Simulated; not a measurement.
# Ni2Nb2O8, PBE +U: a self-consistent calculation at fixed positions

Program: an electronic-structure code (development build), plane waves with its own PAW datasets. The cell is a known structure type with other elements put in, at an estimated volume. It was generated, and needn't be a real material.

## Input

Lengths are in Å, energies in eV and positions fractional. Keys for the starting density, mixing and convergence are left out.

```yaml
crystal:
  lattice:
    - [0.0, 4.7733895, 0.0]
    - [4.7733895, 0.0, 0.0]
    - [2.38669525, 2.38669525, -5.16708589]
  atoms:
    - { symbol: Ni, position: [0.375, 0.125, 0.75] }
    - { symbol: Ni, position: [0.625, 0.875, 0.25] }
    - { symbol: Nb, position: [0.875, 0.625, 0.75] }
    - { symbol: Nb, position: [0.125, 0.375, 0.25] }
    - { symbol: O, position: [0.9405, 0.2624, 0.9284] }
    - { symbol: O, position: [0.7624, 0.1311, 0.4284] }
    - { symbol: O, position: [0.6311, 0.8092, 0.9284] }
    - { symbol: O, position: [0.3092, 0.4405, 0.4284] }
    - { symbol: O, position: [0.0595, 0.7376, 0.0716] }
    - { symbol: O, position: [0.2376, 0.8689, 0.5716] }
    - { symbol: O, position: [0.3689, 0.1908, 0.0716] }
    - { symbol: O, position: [0.6908, 0.5595, 0.5716] }
kpoints:
  mp_grid: { grid: [4, 4, 4], shift: [0.0, 0.0, 0.0] }
magnetization:
  spin_polarized: true
scf:
  occupations: { method: methfessel_paxton, width: 0.0277 }
hamiltonian:
  pseudopotentials: { kind: paw }
  xc: pbe
  hubbard:
    projectors: all-electron-ortho-atomic
    sites:
      - { species: Nb, l: d, u_eff: 0.88 }
      - { species: Ni, l: d, u_eff: 6.95 }
basis:
  ecutwfc: 420
```

## Result

- Free energy: -25312.7789 eV per cell, -2109.3982 eV per atom (its zero depends on the PAW datasets)
- Energy extrapolated to zero smearing: -25312.7791 eV per cell
- Valence electrons: 110
- k-points at the start of the run: 36 (the crystal's symmetry wasn't imposed)
- Spin: collinear
- Total spin moment of the cell: about 5.2 μB

Electrons near each atom are the smooth valence density's integral over a sphere (radii in Å: Ni 1.38, Nb 1.40, O 0.95). The spheres may overlap, only waves up to 11 Å⁻¹ are summed, and the values aren't ionic charges. The spin moments are the program's own, from other spheres that don't overlap.

| Atom | Electrons | Spin moment, μB |
|---|---|---|
| Ni 1 | 17.33 | 1.82 |
| Ni 2 | 17.33 | 1.82 |
| Nb 3 | 13.57 | 0.00 |
| Nb 4 | 13.57 | 0.00 |
| O 5 | 5.82 | 0.16 |
| O 6 | 5.83 | 0.11 |
| O 7 | 5.83 | 0.15 |
| O 8 | 5.82 | 0.14 |
| O 9 | 5.82 | 0.16 |
| O 10 | 5.83 | 0.11 |
| O 11 | 5.83 | 0.15 |
| O 12 | 5.82 | 0.14 |

Long-wave Fourier components of the smooth valence density, as its integral over the cell times exp(-iG·r), in electrons:

| h k l | d, Å | Re | Im |
|---|---|---|---|
| 0 1 1 | 4.333 | 9.13 | 0.00 |
| 1 0 1 | 4.333 | 9.15 | 0.00 |
| 0 1 0 | 4.333 | 9.16 | 0.00 |
| 1 0 0 | 4.333 | -9.15 | 0.00 |
| 1 1 2 | 2.826 | 37.4 | 0.00 |
| 1 -1 1 | 2.826 | 37.4 | 0.00 |
| 1 -1 -1 | 2.826 | -37.3 | 0.00 |
| 1 1 0 | 2.826 | -37.3 | 0.00 |
| 0 1 2 | 2.793 | -1.48 | 0.00 |
| 1 0 2 | 2.793 | 1.42 | 0.00 |
| 0 1 -1 | 2.793 | -1.45 | 0.00 |
| 1 0 -1 | 2.793 | -1.42 | 0.00 |
| 0 0 2 | 2.583 | -16.3 | 0.00 |
| 0 2 1 | 2.387 | 14.1 | 0.00 |

This state isn't known to be the ground state.
